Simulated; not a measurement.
# Sn2SiMn3Tb3C, PBE: a self-consistent calculation at fixed positions

Program: an electronic-structure code (development build), plane waves with its own PAW datasets. The cell is a crystal's, with a point defect. It was generated, and needn't be a real material.

## Input

Lengths are in Å, energies in eV and positions fractional. Keys for the starting density, mixing and convergence are left out.

```yaml
crystal:
  lattice:
    - [7.417553, 0.02507, 0.133962]
    - [-3.687065, 6.181378, -0.080969]
    - [0.081784, -0.009861, 4.510872]
  atoms:
    - { symbol: Sn, position: [0.332987, 0.667502, 0.032394] }
    - { symbol: Sn, position: [0.640329, 0.320583, 0.00635] }
    - { symbol: Si, position: [0.960252, 0.966591, 0.50148] }
    - { symbol: Mn, position: [0.25328, 0.004957, 0.998419] }
    - { symbol: Mn, position: [0.754052, 0.756847, 0.042279] }
    - { symbol: Mn, position: [0.998514, 0.247784, 0.977365] }
    - { symbol: Tb, position: [0.573715, 0.009372, 0.521625] }
    - { symbol: Tb, position: [0.422006, 0.437267, 0.502534] }
    - { symbol: Tb, position: [0.000953, 0.538866, 0.449238] }
    - { symbol: C, position: [0.213256, 0.005698, 0.492448] }
kpoints:
  mp_grid: { grid: [3, 3, 4], shift: [0.0, 0.5, 0.5] }
magnetization:
  spin_polarized: false
scf:
  occupations: { method: fermi_dirac }
  lower_state_search: "off"
hamiltonian:
  pseudopotentials: { kind: paw }
  xc: pbe
basis:
  ecutwfc: 420
```

## Result

- Free energy: -54445.7506 eV per cell, -5444.5751 eV per atom (its zero depends on the PAW datasets)
- Energy extrapolated to zero smearing: -54444.4065 eV per cell
- Valence electrons: 138
- k-points at the start of the run: 18
- Spin: not polarised

Electrons near each atom are the smooth valence density's integral over a sphere (radii in Å: Sn 1.40, Si 1.40, Mn 1.40, Tb 1.40, C 1.06). The spheres may overlap, only waves up to 11 Å⁻¹ are summed, and the values aren't ionic charges.

| Atom | Electrons |
|---|---|
| Sn 1 | 12.49 |
| Sn 2 | 12.47 |
| Si 3 | 3.66 |
| Mn 4 | 14.30 |
| Mn 5 | 14.16 |
| Mn 6 | 14.12 |
| Tb 7 | 16.90 |
| Tb 8 | 16.88 |
| Tb 9 | 16.90 |
| C 10 | 3.73 |

Long-wave Fourier components of the smooth valence density, as its integral over the cell times exp(-iG·r), in electrons:

| h k l | d, Å | Re | Im |
|---|---|---|---|
| 1 0 0 | 6.381 | -9.27 | -4.27 |
| 1 -1 0 | 6.342 | -8.39 | 0.61 |
| 0 1 0 | 6.194 | -5.09 | -3.68 |
| 0 0 1 | 4.509 | 9.43 | -6.59 |
| 1 -1 1 | 3.734 | 9.30 | -0.59 |
| 1 0 1 | 3.733 | 10.3 | -1.49 |
| 2 -1 0 | 3.707 | -9.18 | 4.45 |
| 0 1 -1 | 3.653 | 3.08 | -5.29 |
| 0 1 1 | 3.637 | 17.6 | 8.10 |
| 1 0 -1 | 3.633 | 8.47 | 5.01 |
| 1 1 0 | 3.618 | -7.13 | -1.90 |
| 1 -1 -1 | 3.618 | 13.2 | -1.92 |
| 1 -2 0 | 3.597 | -2.35 | -11.1 |
| 2 0 0 | 3.191 | 8.31 | -0.01 |

This state isn't known to be the ground state.
